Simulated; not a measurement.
# H4Co6, r2SCAN: a self-consistent calculation at fixed positions

Program: an electronic-structure code (development build), plane waves with its own PAW datasets. The cell is a known structure type with other elements put in, then strained and with its atoms displaced. It was generated, and needn't be a real material.

## Input

Lengths are in Å, energies in eV and positions fractional. Keys for the starting density, mixing and convergence are left out.

```yaml
crystal:
  lattice:
    - [3.715085, -2.9e-05, -0.024667]
    - [1.857573, -4.022352, -0.035434]
    - [0.039651, -0.034823, -5.92271]
  atoms:
    - { symbol: H, position: [0.155904, 0.695744, 0.579902] }
    - { symbol: H, position: [0.344325, 0.309849, 0.101938] }
    - { symbol: H, position: [0.831286, 0.307209, 0.40625] }
    - { symbol: H, position: [0.683485, 0.689354, 0.897358] }
    - { symbol: Co, position: [0.663553, 0.179902, 0.746477] }
    - { symbol: Co, position: [0.849257, 0.791288, 0.23987] }
    - { symbol: Co, position: [0.354442, 0.793511, 0.252082] }
    - { symbol: Co, position: [0.158872, 0.180342, 0.756412] }
    - { symbol: Co, position: [0.011425, 0.995682, 0.011958] }
    - { symbol: Co, position: [0.493183, 0.009554, 0.505265] }
kpoints:
  mp_grid: { grid: [5, 5, 3], shift: [0.5, 0.5, 0.5] }
magnetization:
  spin_polarized: false
scf:
  occupations: { method: cold, width: 0.2274 }
  lower_state_search: "off"
hamiltonian:
  pseudopotentials: { kind: paw }
  xc: r2scan
basis:
  ecutwfc: 500
```

## Result

- Free energy: -30827.4894 eV per cell, -3082.7489 eV per atom (its zero depends on the PAW datasets)
- Energy extrapolated to zero smearing: -30827.4818 eV per cell
- Valence electrons: 106
- k-points at the start of the run: 38
- Spin: not polarised

Electrons near each atom are the smooth valence density's integral over a sphere (radii in Å: H 0.66, Co 1.39). The spheres may overlap, only waves up to 11 Å⁻¹ are summed, and the values aren't ionic charges.

| Atom | Electrons |
|---|---|
| H 1 | 0.50 |
| H 2 | 0.51 |
| H 3 | 0.51 |
| H 4 | 0.50 |
| Co 5 | 19.18 |
| Co 6 | 19.19 |
| Co 7 | 19.17 |
| Co 8 | 19.35 |
| Co 9 | 19.10 |
| Co 10 | 18.70 |

Long-wave Fourier components of the smooth valence density, as its integral over the cell times exp(-iG·r), in electrons:

| h k l | d, Å | Re | Im |
|---|---|---|---|
| 0 0 1 | 5.922 | 0.94 | -0.70 |
| 0 1 0 | 4.022 | 47.0 | 1.23 |
| 1 0 0 | 3.373 | 0.02 | -0.97 |
| 1 1 0 | 3.373 | -0.21 | -0.84 |
| 0 1 1 | 3.345 | 48.4 | 5.31 |
| 0 1 -1 | 3.309 | -47.7 | -2.19 |
| 0 0 2 | 2.961 | -24.1 | -3.47 |
| 1 1 1 | 2.952 | 22.5 | -1.37 |
| 1 0 1 | 2.940 | 24.7 | -0.88 |
| 1 0 -1 | 2.922 | 24.9 | 0.42 |
| 1 1 -1 | 2.909 | 22.7 | 0.08 |
| 0 1 2 | 2.398 | 7.79 | -4.09 |
| 0 1 -2 | 2.371 | 4.98 | 0.99 |
| 1 1 2 | 2.244 | 3.57 | -0.28 |

This state isn't known to be the ground state.
